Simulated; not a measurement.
# Au2LiO6Pd3, r2SCAN: a self-consistent calculation at fixed positions

Program: an electronic-structure code (development build), plane waves with its own PAW datasets. The cell is a known structure type with other elements put in, at an estimated volume. It was generated, and needn't be a real material.

## Input

Lengths are in Å, energies in eV and positions fractional. Keys for the starting density, mixing and convergence are left out.

```yaml
crystal:
  lattice:
    - [2.596252, 4.488929, 0.0]
    - [2.596252, -4.488929, 0.0]
    - [1.756582, 0.0, -6.242561]
  atoms:
    - { symbol: Au, position: [0.3337, 0.6663, 0.0] }
    - { symbol: Au, position: [0.6663, 0.3337, 0.0] }
    - { symbol: Li, position: [0.0, 0.0, 0.0] }
    - { symbol: O, position: [0.39, 0.39, 0.848] }
    - { symbol: O, position: [0.61, 0.61, 0.152] }
    - { symbol: O, position: [0.7214, 0.0746, 0.836] }
    - { symbol: O, position: [0.9254, 0.2786, 0.164] }
    - { symbol: O, position: [0.2786, 0.9254, 0.164] }
    - { symbol: O, position: [0.0746, 0.7214, 0.836] }
    - { symbol: Pd, position: [0.8234, 0.1766, 0.5] }
    - { symbol: Pd, position: [0.1766, 0.8234, 0.5] }
    - { symbol: Pd, position: [0.5, 0.5, 0.5] }
kpoints:
  mp_grid: { grid: [4, 4, 3], shift: [0.5, 0.5, 0.5] }
magnetization:
  spin_polarized: false
scf:
  occupations: { method: fermi_dirac }
  lower_state_search: "off"
hamiltonian:
  pseudopotentials: { kind: paw }
  xc: r2scan
basis:
  ecutwfc: 500
```

## Result

- Free energy: -50888.1067 eV per cell, -4240.6756 eV per atom (its zero depends on the PAW datasets)
- Energy extrapolated to zero smearing: -50888.0191 eV per cell
- Valence electrons: 131
- k-points at the start of the run: 16
- Spin: not polarised

Electrons near each atom are the smooth valence density's integral over a sphere (radii in Å: Au 1.40, Li 1.40, O 0.95, Pd 1.40). The spheres may overlap, only waves up to 11 Å⁻¹ are summed, and the values aren't ionic charges.

| Atom | Electrons |
|---|---|
| Au 1 | 18.77 |
| Au 2 | 18.77 |
| Li 3 | 3.77 |
| O 4 | 5.75 |
| O 5 | 5.75 |
| O 6 | 5.73 |
| O 7 | 5.73 |
| O 8 | 5.73 |
| O 9 | 5.73 |
| Pd 10 | 17.16 |
| Pd 11 | 17.16 |
| Pd 12 | 17.07 |

Long-wave Fourier components of the smooth valence density, as its integral over the cell times exp(-iG·r), in electrons:

| h k l | d, Å | Re | Im |
|---|---|---|---|
| 0 0 1 | 6.243 | 5.45 | 0.00 |
| 1 -1 0 | 4.489 | -17.6 | 0.00 |
| 0 1 0 | 4.367 | -14.6 | 0.00 |
| 1 0 0 | 4.367 | -14.6 | 0.00 |
| 0 1 1 | 4.058 | -10.5 | 0.00 |
| 1 0 1 | 4.058 | -10.5 | 0.00 |
| 1 -1 1 | 3.644 | -8.67 | 0.00 |
| 1 -1 -1 | 3.644 | -8.67 | 0.00 |
| 0 1 -1 | 3.237 | -10.2 | 0.00 |
| 1 0 -1 | 3.237 | -10.2 | 0.00 |
| 0 0 2 | 3.121 | 50.3 | 0.00 |
| 0 1 2 | 2.882 | -10.1 | 0.00 |
| 1 0 2 | 2.882 | -10.1 | 0.00 |
| 1 1 1 | 2.573 | -24.8 | 0.00 |

This state isn't known to be the ground state.
